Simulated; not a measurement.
# Ho3In3Rh3, r2SCAN: a self-consistent calculation at fixed positions

Program: an electronic-structure code (development build), plane waves with its own PAW datasets. The cell is a known structure type with other elements put in, at an estimated volume. It was generated, and needn't be a real material.

## Input

Lengths are in Å, energies in eV and positions fractional. Keys for the starting density, mixing and convergence are left out.

```yaml
crystal:
  lattice:
    - [7.407908, 0.0, 0.0]
    - [-3.703954, 6.415437, 0.0]
    - [0.0, 0.0, 3.810731]
  atoms:
    - { symbol: Ho, position: [0.59458, 0.0, 0.5] }
    - { symbol: Ho, position: [0.40542, 0.40542, 0.5] }
    - { symbol: Ho, position: [0.0, 0.59458, 0.5] }
    - { symbol: In, position: [0.25803, 0.0, 0.0] }
    - { symbol: In, position: [0.74197, 0.74197, 0.0] }
    - { symbol: In, position: [0.0, 0.25803, 0.0] }
    - { symbol: Rh, position: [0.3333, 0.6667, 0.0] }
    - { symbol: Rh, position: [0.6667, 0.3333, 0.0] }
    - { symbol: Rh, position: [0.0, 0.0, 0.5] }
kpoints:
  mp_grid: { grid: [3, 3, 5], shift: [0.0, 0.0, 0.5] }
magnetization:
  spin_polarized: false
scf:
  occupations: { method: fermi_dirac }
  lower_state_search: standard
hamiltonian:
  pseudopotentials: { kind: paw }
  xc: r2scan
basis:
  ecutwfc: 500
```

## Result

- Free energy: -70071.8976 eV per cell, -7785.7664 eV per atom (its zero depends on the PAW datasets)
- Energy extrapolated to zero smearing: -70071.3222 eV per cell
- Valence electrons: 153
- k-points at the start of the run: 23 (the crystal's symmetry wasn't imposed)
- Spin: not polarised

Electrons near each atom are the smooth valence density's integral over a sphere (radii in Å: Ho 1.40, In 1.40, Rh 1.40). The spheres may overlap, only waves up to 11 Å⁻¹ are summed, and the values aren't ionic charges.

| Atom | Electrons |
|---|---|
| Ho 1 | 18.98 |
| Ho 2 | 18.98 |
| Ho 3 | 18.98 |
| In 4 | 11.70 |
| In 5 | 11.70 |
| In 6 | 11.70 |
| Rh 7 | 16.38 |
| Rh 8 | 16.38 |
| Rh 9 | 16.49 |

Long-wave Fourier components of the smooth valence density, as its integral over the cell times exp(-iG·r), in electrons:

| h k l | d, Å | Re | Im |
|---|---|---|---|
| 0 1 0 | 6.415 | -2.09 | 0.00 |
| 1 0 0 | 6.415 | -2.09 | 0.00 |
| 1 -1 0 | 6.415 | -2.11 | 0.00 |
| 0 0 1 | 3.811 | -6.77 | 0.00 |
| 1 1 0 | 3.704 | 8.10 | 12.8 |
| 1 -2 0 | 3.704 | 8.11 | 12.8 |
| 2 -1 0 | 3.704 | 8.11 | -12.8 |
| 0 1 1 | 3.276 | -6.43 | 0.00 |
| 0 1 -1 | 3.276 | -6.43 | 0.00 |
| 1 0 1 | 3.276 | -6.43 | 0.00 |
| 1 0 -1 | 3.276 | -6.43 | 0.00 |
| 1 -1 1 | 3.276 | -6.44 | 0.00 |
| 1 -1 -1 | 3.276 | -6.44 | 0.00 |
| 0 2 0 | 3.208 | 16.8 | 0.00 |

This state isn't known to be the ground state.
